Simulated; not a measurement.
# Mo2Te2Co2, revPBE: a self-consistent calculation at fixed positions

Program: an electronic-structure code (development build), plane waves with its own PAW datasets. The cell matches entry 1521136 of the Crystallography Open Database, at 1.020 times its volume per atom.

## Input

Lengths are in Å, energies in eV and positions fractional. Keys for the starting density, mixing and convergence are left out.

```yaml
crystal:
  lattice:
    - [5.277444, 0.0, 0.0]
    - [0.0, 5.084996, 0.0]
    - [0.0, 0.0, 8.900957]
  atoms:
    - { symbol: Mo, position: [0.0, 0.0, 0.5498], spin: 2, spin_axis: [0.44721, 0.0, 0.89443] }
    - { symbol: Mo, position: [0.5, 0.5, 0.4502], spin: 2, spin_axis: [0.44721, 0.0, -0.89443] }
    - { symbol: Te, position: [0.0, 0.0, 0.0127] }
    - { symbol: Te, position: [0.5, 0.5, 0.9873] }
    - { symbol: Co, position: [0.0, 0.5, 0.2725], spin: 3, spin_axis: [0.44721, 0.0, 0.89443] }
    - { symbol: Co, position: [0.5, 0.0, 0.7275], spin: 3, spin_axis: [0.44721, 0.0, -0.89443] }
kpoints:
  mp_grid: { grid: [4, 4, 2], shift: [0.0, 0.0, 0.5] }
magnetization:
  noncollinear: true
  spin_orbit: false
scf:
  occupations: { method: fermi_dirac, width: 0.0799 }
hamiltonian:
  pseudopotentials: { kind: paw }
  xc: revpbe
basis:
  ecutwfc: 420
```

## Result

- Free energy: -34140.4782 eV per cell, -5690.0797 eV per atom (its zero depends on the PAW datasets)
- Energy extrapolated to zero smearing: -34140.4218 eV per cell
- Valence electrons: 94
- k-points at the start of the run: 9
- Spin: spinor wavefunctions
- Total spin moment of the cell: about (0.0, 0.0, 0.0) μB

Electrons near each atom are the smooth valence density's integral over a sphere (radii in Å: Mo 1.40, Te 1.40, Co 1.39). The spheres may overlap, only waves up to 11 Å⁻¹ are summed, and the values aren't ionic charges. The spin moments are the program's own, under a smooth weight round each atom that overlaps its neighbours', so an atom can show some of a neighbour's spin and they needn't add up to the total.

| Atom | Electrons | Spin moment (x, y, z), μB |
|---|---|---|
| Mo 1 | 12.03 | 0.01, 0.00, 2.78 |
| Mo 2 | 12.03 | 0.01, 0.00, -2.78 |
| Te 3 | 13.80 | 0.00, 0.00, -0.04 |
| Te 4 | 13.80 | 0.00, 0.00, 0.04 |
| Co 5 | 15.74 | -0.02, 0.00, 2.01 |
| Co 6 | 15.74 | -0.02, 0.00, -2.01 |

Long-wave Fourier components of the smooth valence density, as its integral over the cell times exp(-iG·r), in electrons:

| h k l | d, Å | Re | Im |
|---|---|---|---|
| 0 0 1 | 8.901 | 0.54 | 0.00 |
| 1 0 1 | 4.540 | 0.00 | -24.4 |
| 1 0 -1 | 4.540 | 0.00 | 24.4 |
| 0 0 2 | 4.450 | 12.9 | 0.00 |
| 0 1 1 | 4.415 | 0.00 | 33.0 |
| 0 1 -1 | 4.415 | 0.00 | -33.0 |
| 1 1 0 | 3.662 | 12.7 | 0.00 |
| 1 -1 0 | 3.662 | 12.7 | 0.00 |
| 1 0 2 | 3.402 | 0.00 | -5.78 |
| 1 0 -2 | 3.402 | 0.00 | 5.78 |
| 1 1 1 | 3.386 | 8.07 | 0.00 |
| 1 1 -1 | 3.386 | 8.07 | 0.00 |
| 1 -1 1 | 3.386 | 8.07 | 0.00 |
| 1 -1 -1 | 3.386 | 8.07 | 0.00 |

This state isn't known to be the ground state.
